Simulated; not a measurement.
# HfSnNi2, revPBE: a self-consistent calculation at fixed positions

Program: an electronic-structure code (development build), plane waves with its own PAW datasets. The cell is a known structure type with other elements put in, at an estimated volume. It was generated, and needn't be a real material.

## Input

Lengths are in Å, energies in eV and positions fractional. Keys for the starting density, mixing and convergence are left out.

```yaml
crystal:
  lattice:
    - [0.0, 3.171337, 3.171337]
    - [3.171337, 0.0, 3.171337]
    - [3.171337, 3.171337, 0.0]
  atoms:
    - { symbol: Hf, position: [0.5, 0.5, 0.5] }
    - { symbol: Sn, position: [0.0, 0.0, 0.0] }
    - { symbol: Ni, position: [0.25, 0.25, 0.25] }
    - { symbol: Ni, position: [0.75, 0.75, 0.75] }
kpoints:
  mp_grid: { grid: [5, 5, 5], shift: [0.0, 0.0, 0.0] }
magnetization:
  spin_polarized: false
scf:
  occupations: { method: fermi_dirac, width: 0.0101 }
  lower_state_search: "off"
hamiltonian:
  pseudopotentials: { kind: paw }
  xc: revpbe
basis:
  ecutwfc: 420
```

## Result

- Free energy: -33448.9649 eV per cell, -8362.2412 eV per atom (its zero depends on the PAW datasets)
- Energy extrapolated to zero smearing: -33448.9642 eV per cell
- Valence electrons: 76
- k-points at the start of the run: 10
- Spin: not polarised

Electrons near each atom are the smooth valence density's integral over a sphere (radii in Å: Hf 1.40, Sn 1.40, Ni 1.38). The spheres may overlap, only waves up to 11 Å⁻¹ are summed, and the values aren't ionic charges.

| Atom | Electrons |
|---|---|
| Hf 1 | 24.00 |
| Sn 2 | 12.42 |
| Ni 3 | 17.78 |
| Ni 4 | 17.78 |

Long-wave Fourier components of the smooth valence density, as its integral over the cell times exp(-iG·r), in electrons:

| h k l | d, Å | Re | Im |
|---|---|---|---|
| 0 1 0 | 3.662 | -9.98 | 0.00 |
| 1 0 0 | 3.662 | -9.98 | 0.00 |
| 0 0 1 | 3.662 | -9.98 | 0.00 |
| 1 1 1 | 3.662 | -9.98 | 0.00 |
| 0 1 1 | 3.171 | -1.51 | 0.00 |
| 1 0 1 | 3.171 | -1.51 | 0.00 |
| 1 1 0 | 3.171 | -1.51 | 0.00 |
| 1 -1 0 | 2.243 | 42.6 | 0.00 |
| 0 1 -1 | 2.243 | 42.6 | 0.00 |
| 1 0 -1 | 2.243 | 42.6 | 0.00 |
| 1 1 2 | 2.243 | 42.6 | 0.00 |
| 1 2 1 | 2.243 | 42.6 | 0.00 |
| 2 1 1 | 2.243 | 42.6 | 0.00 |
| 0 2 1 | 1.912 | -6.58 | 0.00 |

This state isn't known to be the ground state.
